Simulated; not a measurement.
# N2PtSbMgCu, RPBE: a self-consistent calculation at fixed positions

Program: an electronic-structure code (development build), plane waves with its own PAW datasets. The cell is a stack of two films. It was generated, and needn't be a real material.

## Input

Lengths are in Å, energies in eV and positions fractional. Keys for the starting density, mixing and convergence are left out.

```yaml
crystal:
  lattice:
    - [4.554524, -0.003866, 0.003325]
    - [1.943996, -3.710987, -0.003925]
    - [0.004461, 0.0088, 6.103147]
  atoms:
    - { symbol: "N", position: [0.19137, 0.32187, 0.092839] }
    - { symbol: "N", position: [0.026267, 0.981314, 0.228971] }
    - { symbol: Pt, position: [0.57535, 0.661999, 0.198876] }
    - { symbol: Sb, position: [0.015717, 0.604761, 0.539681] }
    - { symbol: Mg, position: [0.740577, 0.240946, 0.828433] }
    - { symbol: Cu, position: [0.382902, 0.887451, 0.662129] }
kpoints:
  mp_grid: { grid: [5, 5, 3], shift: [0.5, 0.0, 0.5] }
magnetization:
  spin_polarized: false
scf:
  occupations: { method: cold, width: 0.0127 }
  lower_state_search: "off"
hamiltonian:
  pseudopotentials: { kind: paw }
  xc: rpbe
basis:
  ecutwfc: 420
```

## Result

- Free energy: -28351.3416 eV per cell, -4725.2236 eV per atom (its zero depends on the PAW datasets)
- Energy extrapolated to zero smearing: -28351.3416 eV per cell
- Valence electrons: 72
- k-points at the start of the run: 38
- Spin: not polarised

Electrons near each atom are the smooth valence density's integral over a sphere (radii in Å: N 1.02, Pt 1.40, Sb 1.40, Mg 1.40, Cu 1.40). The spheres may overlap, only waves up to 11 Å⁻¹ are summed, and the values aren't ionic charges.

| Atom | Electrons |
|---|---|
| N 1 | 4.28 |
| N 2 | 4.38 |
| Pt 3 | 16.65 |
| Sb 4 | 13.08 |
| Mg 5 | 8.85 |
| Cu 6 | 18.47 |

Long-wave Fourier components of the smooth valence density, as its integral over the cell times exp(-iG·r), in electrons:

| h k l | d, Å | Re | Im |
|---|---|---|---|
| 0 0 1 | 6.103 | -8.14 | 4.09 |
| 1 0 0 | 4.033 | -8.33 | -2.26 |
| 1 1 0 | 3.726 | -0.85 | -20.3 |
| 0 1 0 | 3.709 | -0.31 | 16.8 |
| 1 0 1 | 3.369 | -0.12 | 6.90 |
| 1 0 -1 | 3.361 | -10.6 | 10.3 |
| 1 1 -1 | 3.181 | 9.13 | -1.99 |
| 1 1 1 | 3.180 | 8.38 | -0.67 |
| 0 1 -1 | 3.174 | -5.94 | -24.7 |
| 0 1 1 | 3.166 | 3.11 | -2.08 |
| 0 0 2 | 3.052 | -13.3 | -22.0 |
| 1 0 2 | 2.437 | 1.54 | 3.92 |
| 1 0 -2 | 2.430 | 28.4 | -11.8 |
| 1 1 -2 | 2.361 | 3.02 | 5.89 |

This state isn't known to be the ground state.
